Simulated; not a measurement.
# NGeCa3, PBE: a self-consistent calculation at fixed positions

Program: an electronic-structure code (development build), plane waves with its own PAW datasets. The cell is a slab in vacuum. It was generated, and needn't be a real material.

## Input

Lengths are in Å, energies in eV and positions fractional. Keys for the starting density, mixing and convergence are left out.

```yaml
crystal:
  lattice:
    - [4.698437, 0.0, 0.0]
    - [0.21798, 4.870142, 0.0]
    - [0.0, 0.0, 13.75313]
  atoms:
    - { symbol: "N", position: [0.484881, 0.509343, 0.081489] }
    - { symbol: Ge, position: [0.964157, 0.985071, 0.258163] }
    - { symbol: Ca, position: [0.483037, 0.988901, 0.091133] }
    - { symbol: Ca, position: [0.44456, 0.47369, 0.265096] }
    - { symbol: Ca, position: [0.97632, 0.518194, 0.084714] }
kpoints:
  mp_grid: { grid: [4, 4, 1], shift: [0.0, 0.0, 0.0] }
magnetization:
  spin_polarized: false
scf:
  occupations: { method: fermi_dirac }
  lower_state_search: "off"
hamiltonian:
  pseudopotentials: { kind: paw }
  xc: pbe
basis:
  ecutwfc: 420
```

## Result

- Free energy: -10131.0345 eV per cell, -2026.2069 eV per atom (its zero depends on the PAW datasets)
- Energy extrapolated to zero smearing: -10130.9886 eV per cell
- Valence electrons: 49
- k-points at the start of the run: 10
- Spin: not polarised

Electrons near each atom are the smooth valence density's integral over a sphere (radii in Å: N 1.02, Ge 1.40, Ca 1.40). The spheres may overlap, only waves up to 11 Å⁻¹ are summed, and the values aren't ionic charges.

| Atom | Electrons |
|---|---|
| N 1 | 4.69 |
| Ge 2 | 12.67 |
| Ca 3 | 8.53 |
| Ca 4 | 8.37 |
| Ca 5 | 8.57 |

Long-wave Fourier components of the smooth valence density, as its integral over the cell times exp(-iG·r), in electrons:

| h k l | d, Å | Re | Im |
|---|---|---|---|
| 0 0 1 | 13.753 | 19.1 | -35.9 |
| 0 0 2 | 6.877 | -11.2 | -16.8 |
| 0 1 0 | 4.870 | -0.09 | 1.57 |
| 1 0 0 | 4.694 | -0.02 | 0.01 |
| 0 1 1 | 4.591 | -3.47 | -1.19 |
| 0 1 -1 | 4.591 | -4.97 | 4.08 |
| 0 0 3 | 4.584 | 2.50 | -0.62 |
| 1 0 1 | 4.442 | -3.84 | -2.24 |
| 1 0 -1 | 4.442 | -4.00 | 2.18 |
| 0 1 2 | 3.974 | -5.81 | 4.10 |
| 0 1 -2 | 3.974 | -8.68 | -2.57 |
| 1 0 2 | 3.877 | -6.28 | 3.60 |
| 1 0 -2 | 3.877 | -6.37 | -4.06 |
| 1 1 0 | 3.458 | 6.93 | 5.12 |

This state isn't known to be the ground state.
